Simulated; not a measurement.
# Ga4Sr4Sn4, PBE: a self-consistent calculation at fixed positions

Program: an electronic-structure code (development build), plane waves with its own PAW datasets. The cell is strained, with displaced atoms. It was generated, and needn't be a real material.

## Input

Lengths are in Å, energies in eV and positions fractional. Keys for the starting density, mixing and convergence are left out.

```yaml
crystal:
  lattice:
    - [4.553798, 0.075511, 0.010191]
    - [-2.211505, 3.949145, 0.061794]
    - [0.041783, 0.316685, 18.66365]
  atoms:
    - { symbol: Ga, position: [0.369683, 0.684185, 0.166694] }
    - { symbol: Ga, position: [0.669703, 0.340034, 0.648569] }
    - { symbol: Ga, position: [0.381813, 0.681309, 0.340284] }
    - { symbol: Ga, position: [0.711834, 0.336182, 0.837555] }
    - { symbol: Sr, position: [0.940744, 0.995626, 0.981652] }
    - { symbol: Sr, position: [0.98873, 0.978287, 0.505546] }
    - { symbol: Sn, position: [0.364193, 0.767349, 0.613767] }
    - { symbol: Sn, position: [0.697321, 0.320456, 0.115506] }
    - { symbol: Sn, position: [0.299142, 0.615764, 0.889829] }
    - { symbol: Sn, position: [0.626364, 0.300439, 0.386945] }
    - { symbol: Sr, position: [0.971507, 0.938651, 0.24302] }
    - { symbol: Sr, position: [0.973885, 0.941261, 0.744354] }
kpoints:
  mp_grid: { grid: [5, 5, 1], shift: [0.5, 0.0, 0.0] }
magnetization:
  spin_polarized: false
scf:
  occupations: { method: gaussian, width: 0.0686 }
  lower_state_search: "off"
hamiltonian:
  pseudopotentials: { kind: paw }
  xc: pbe
basis:
  ecutwfc: 420
```

## Result

- Free energy: -53410.1125 eV per cell, -4450.8427 eV per atom (its zero depends on the PAW datasets)
- Energy extrapolated to zero smearing: -53410.1092 eV per cell
- Valence electrons: 148
- k-points at the start of the run: 13
- Spin: not polarised

Electrons near each atom are the smooth valence density's integral over a sphere (radii in Å: Ga 1.40, Sr 1.40, Sn 1.40). The spheres may overlap, only waves up to 11 Å⁻¹ are summed, and the values aren't ionic charges.

| Atom | Electrons |
|---|---|
| Ga 1 | 12.01 |
| Ga 2 | 12.06 |
| Ga 3 | 11.99 |
| Ga 4 | 11.98 |
| Sr 5 | 8.05 |
| Sr 6 | 8.04 |
| Sn 7 | 12.44 |
| Sn 8 | 12.28 |
| Sn 9 | 12.39 |
| Sn 10 | 12.35 |
| Sr 11 | 8.13 |
| Sr 12 | 8.10 |

Long-wave Fourier components of the smooth valence density, as its integral over the cell times exp(-iG·r), in electrons:

| h k l | d, Å | Re | Im |
|---|---|---|---|
| 0 0 1 | 18.656 | -1.32 | 0.46 |
| 0 0 2 | 9.328 | -13.2 | -0.45 |
| 0 0 3 | 6.218 | -1.16 | 7.38 |
| 0 0 4 | 4.664 | -43.1 | 4.25 |
| 1 0 0 | 4.010 | -18.6 | 8.89 |
| 0 1 0 | 3.984 | -9.97 | 4.85 |
| 1 0 1 | 3.936 | 0.82 | 9.40 |
| 0 1 1 | 3.923 | 1.18 | -2.35 |
| 1 0 -1 | 3.904 | 13.9 | -6.08 |
| 1 -1 0 | 3.897 | -20.1 | 1.14 |
| 0 1 -1 | 3.869 | -14.4 | -2.34 |
| 1 -1 -1 | 3.825 | -10.2 | 10.9 |
| 1 -1 1 | 3.805 | 9.54 | 4.18 |
| 0 0 5 | 3.731 | 5.64 | 4.46 |

This state isn't known to be the ground state.
